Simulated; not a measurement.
# AgSbLi2, PBE with spin-orbit coupling: a self-consistent calculation at fixed positions

Program: an electronic-structure code (development build), plane waves with its own PAW datasets. The cell is strained, with displaced atoms. It was generated, and needn't be a real material.

## Input

Lengths are in Å, energies in eV and positions fractional. Keys for the starting density, mixing and convergence are left out.

```yaml
crystal:
  lattice:
    - [0.00228, 3.327852, 3.351921]
    - [3.327137, 0.010944, 3.343257]
    - [3.336719, 3.328769, 0.001363]
  atoms:
    - { symbol: Ag, position: [0.739567, 0.727507, 0.777558] }
    - { symbol: Sb, position: [0.004642, 0.909357, 0.137328] }
    - { symbol: Li, position: [0.279936, 0.239695, 0.182544] }
    - { symbol: Li, position: [0.495139, 0.532365, 0.511149] }
kpoints:
  mp_grid: { grid: [5, 5, 5], shift: [0.5, 0.5, 0.5] }
magnetization:
  noncollinear: true
  spin_orbit: true
scf:
  occupations: { method: fermi_dirac }
hamiltonian:
  pseudopotentials: { kind: paw_fr }
  xc: pbe
basis:
  ecutwfc: 420
```

## Result

- Free energy: -14490.4056 eV per cell, -3622.6014 eV per atom (its zero depends on the PAW datasets)
- Energy extrapolated to zero smearing: -14490.4034 eV per cell
- Valence electrons: 40
- k-points at the start of the run: 63
- Spin: spinor wavefunctions, with every site's spin moment under 0.01 μB

Electrons near each atom are the smooth valence density's integral over a sphere (radii in Å: Ag 1.40, Sb 1.40, Li 1.40). The spheres may overlap, only waves up to 11 Å⁻¹ are summed, and the values aren't ionic charges.

| Atom | Electrons |
|---|---|
| Ag 1 | 18.16 |
| Sb 2 | 13.29 |
| Li 3 | 2.78 |
| Li 4 | 2.64 |

Long-wave Fourier components of the smooth valence density, as the integral over the cell of the density times exp(-iG·r), in electrons:

| h k l | d, Å | Re | Im |
|---|---|---|---|
| 1 1 1 | 3.855 | 7.99 | -15.5 |
| 0 0 1 | 3.853 | 8.28 | 4.54 |
| 1 0 0 | 3.851 | 7.26 | 12.2 |
| 0 1 0 | 3.838 | 4.99 | 18.6 |
| 1 1 0 | 3.347 | -4.99 | 2.10 |
| 0 1 1 | 3.331 | -4.12 | -3.83 |
| 1 0 1 | 3.323 | -7.35 | -6.60 |
| 1 0 -1 | 2.364 | 17.6 | 6.79 |
| 2 1 1 | 2.362 | 19.8 | -1.54 |
| 1 2 1 | 2.358 | 19.7 | 3.33 |
| 1 1 2 | 2.357 | 15.4 | -7.25 |
| 0 1 -1 | 2.354 | 13.8 | 9.21 |
| 1 -1 0 | 2.348 | 18.9 | -4.68 |
| 2 1 0 | 2.018 | 6.36 | -3.61 |

This state isn't known to be the ground state.
